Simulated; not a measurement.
# F6NaMnK2, PBE: a self-consistent calculation at fixed positions

Program: an electronic-structure code (development build), plane waves with its own PAW datasets. The cell is a known structure type with other elements put in, then strained and with its atoms displaced. It was generated, and needn't be a real material.

## Input

Lengths are in Å, energies in eV and positions fractional. Keys for the starting density, mixing and convergence are left out.

```yaml
crystal:
  lattice:
    - [-0.082619, 4.263472, 4.233385]
    - [4.258092, -0.086113, 4.236878]
    - [4.263808, 4.272681, -0.091829]
  atoms:
    - { symbol: F, position: [0.778664, 0.224851, 0.220548] }
    - { symbol: F, position: [0.219151, 0.794899, 0.203425] }
    - { symbol: F, position: [0.20326, 0.79355, 0.78226] }
    - { symbol: F, position: [0.787948, 0.200954, 0.795618] }
    - { symbol: F, position: [0.214245, 0.215018, 0.770546] }
    - { symbol: F, position: [0.788736, 0.769699, 0.213724] }
    - { symbol: Na, position: [0.486854, 0.501233, 0.502565] }
    - { symbol: Mn, position: [0.989466, 0.998574, 0.001891] }
    - { symbol: K, position: [0.244633, 0.254742, 0.254865] }
    - { symbol: K, position: [0.729398, 0.757339, 0.746597] }
kpoints:
  mp_grid: { grid: [4, 4, 4], shift: [0.0, 0.0, 0.0] }
magnetization:
  spin_polarized: false
scf:
  occupations: { method: fermi_dirac }
  lower_state_search: "off"
hamiltonian:
  pseudopotentials: { kind: paw }
  xc: pbe
basis:
  ecutwfc: 420
```

## Result

- Free energy: -13319.5435 eV per cell, -1331.9544 eV per atom (its zero depends on the PAW datasets)
- Energy extrapolated to zero smearing: -13319.3558 eV per cell
- Valence electrons: 84
- k-points at the start of the run: 36
- Spin: not polarised

Electrons near each atom are the smooth valence density's integral over a sphere (radii in Å: F 0.96, Na 1.40, Mn 1.40, K 1.40). The spheres may overlap, only waves up to 11 Å⁻¹ are summed, and the values aren't ionic charges.

| Atom | Electrons |
|---|---|
| F 1 | 6.71 |
| F 2 | 6.73 |
| F 3 | 6.74 |
| F 4 | 6.76 |
| F 5 | 6.72 |
| F 6 | 6.73 |
| Na 7 | 8.22 |
| Mn 8 | 16.30 |
| K 9 | 7.79 |
| K 10 | 7.79 |

Long-wave Fourier components of the smooth valence density, as its integral over the cell times exp(-iG·r), in electrons:

| h k l | d, Å | Re | Im |
|---|---|---|---|
| 0 0 1 | 5.004 | 13.1 | 0.04 |
| 0 1 0 | 4.994 | 13.9 | 0.16 |
| 1 0 0 | 4.989 | 13.1 | 0.20 |
| 1 1 1 | 4.863 | 13.6 | 0.53 |
| 1 0 1 | 4.310 | 20.8 | 1.49 |
| 0 1 1 | 4.301 | 20.2 | 2.56 |
| 1 1 0 | 4.280 | 20.2 | 0.32 |
| 1 -1 0 | 3.072 | 18.6 | 0.98 |
| 0 1 -1 | 3.071 | 18.7 | -0.69 |
| 1 0 -1 | 3.066 | 18.0 | 2.02 |
| 1 1 2 | 3.017 | 17.9 | 2.91 |
| 2 1 1 | 3.003 | 17.8 | 3.51 |
| 1 2 1 | 3.002 | 17.6 | 0.48 |
| 1 -1 1 | 2.621 | -1.13 | 0.38 |

This state isn't known to be the ground state.
